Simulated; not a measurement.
# CoSe4SnCu, r2SCAN: a self-consistent calculation at fixed positions

Program: an electronic-structure code (development build), plane waves with its own PAW datasets. The cell is a crystal's, with a point defect. It was generated, and needn't be a real material.

## Input

Lengths are in Å, energies in eV and positions fractional. Keys for the starting density, mixing and convergence are left out.

```yaml
crystal:
  lattice:
    - [0.009508, 5.732849, 0.080077]
    - [5.659877, 0.009508, 0.034974]
    - [2.799783, 2.791247, -5.635095]
  atoms:
    - { symbol: Co, position: [0.995456, 0.002551, 0.990711] }
    - { symbol: Se, position: [0.363881, 0.365966, 0.735144] }
    - { symbol: Se, position: [0.629352, 0.110997, 0.265075] }
    - { symbol: Se, position: [0.899317, 0.883529, 0.735286] }
    - { symbol: Se, position: [0.105669, 0.62346, 0.258317] }
    - { symbol: Sn, position: [0.499671, 0.493585, 0.997555] }
    - { symbol: Cu, position: [0.752488, 0.253685, 0.497237] }
kpoints:
  mp_grid: { grid: [4, 4, 3], shift: [0.0, 0.0, 0.5] }
magnetization:
  spin_polarized: false
scf:
  occupations: { method: fermi_dirac }
  lower_state_search: "off"
hamiltonian:
  pseudopotentials: { kind: paw }
  xc: r2scan
basis:
  ecutwfc: 500
```

## Result

- Free energy: -39714.6128 eV per cell, -5673.5161 eV per atom (its zero depends on the PAW datasets)
- Energy extrapolated to zero smearing: -39714.4845 eV per cell
- Valence electrons: 114
- k-points at the start of the run: 26
- Spin: not polarised

Electrons near each atom are the smooth valence density's integral over a sphere (radii in Å: Co 1.39, Se 1.40, Sn 1.40, Cu 1.40). The spheres may overlap, only waves up to 11 Å⁻¹ are summed, and the values aren't ionic charges.

| Atom | Electrons |
|---|---|
| Co 1 | 16.38 |
| Se 2 | 15.01 |
| Se 3 | 15.02 |
| Se 4 | 14.99 |
| Se 5 | 14.99 |
| Sn 6 | 12.21 |
| Cu 7 | 18.54 |

Long-wave Fourier components of the smooth valence density, as its integral over the cell times exp(-iG·r), in electrons:

| h k l | d, Å | Re | Im |
|---|---|---|---|
| 0 0 1 | 5.691 | 4.80 | 0.72 |
| 1 0 0 | 5.177 | 7.68 | 16.8 |
| 0 1 0 | 5.093 | 5.38 | -18.0 |
| 1 0 1 | 5.062 | 7.83 | -15.6 |
| 0 1 1 | 5.043 | 5.40 | 17.9 |
| 1 1 1 | 4.033 | 7.96 | 1.16 |
| 1 -1 0 | 4.021 | 7.72 | -0.93 |
| 1 1 0 | 3.336 | 35.8 | 45.8 |
| 1 -1 -1 | 3.301 | 35.5 | -46.5 |
| 1 -1 1 | 3.267 | 37.3 | 47.0 |
| 1 1 2 | 3.247 | 38.7 | -42.7 |
| 1 0 -1 | 3.205 | 1.00 | -15.9 |
| 0 1 -1 | 3.169 | 3.02 | 13.7 |
| 0 1 2 | 3.134 | 3.60 | -13.3 |

This state isn't known to be the ground state.
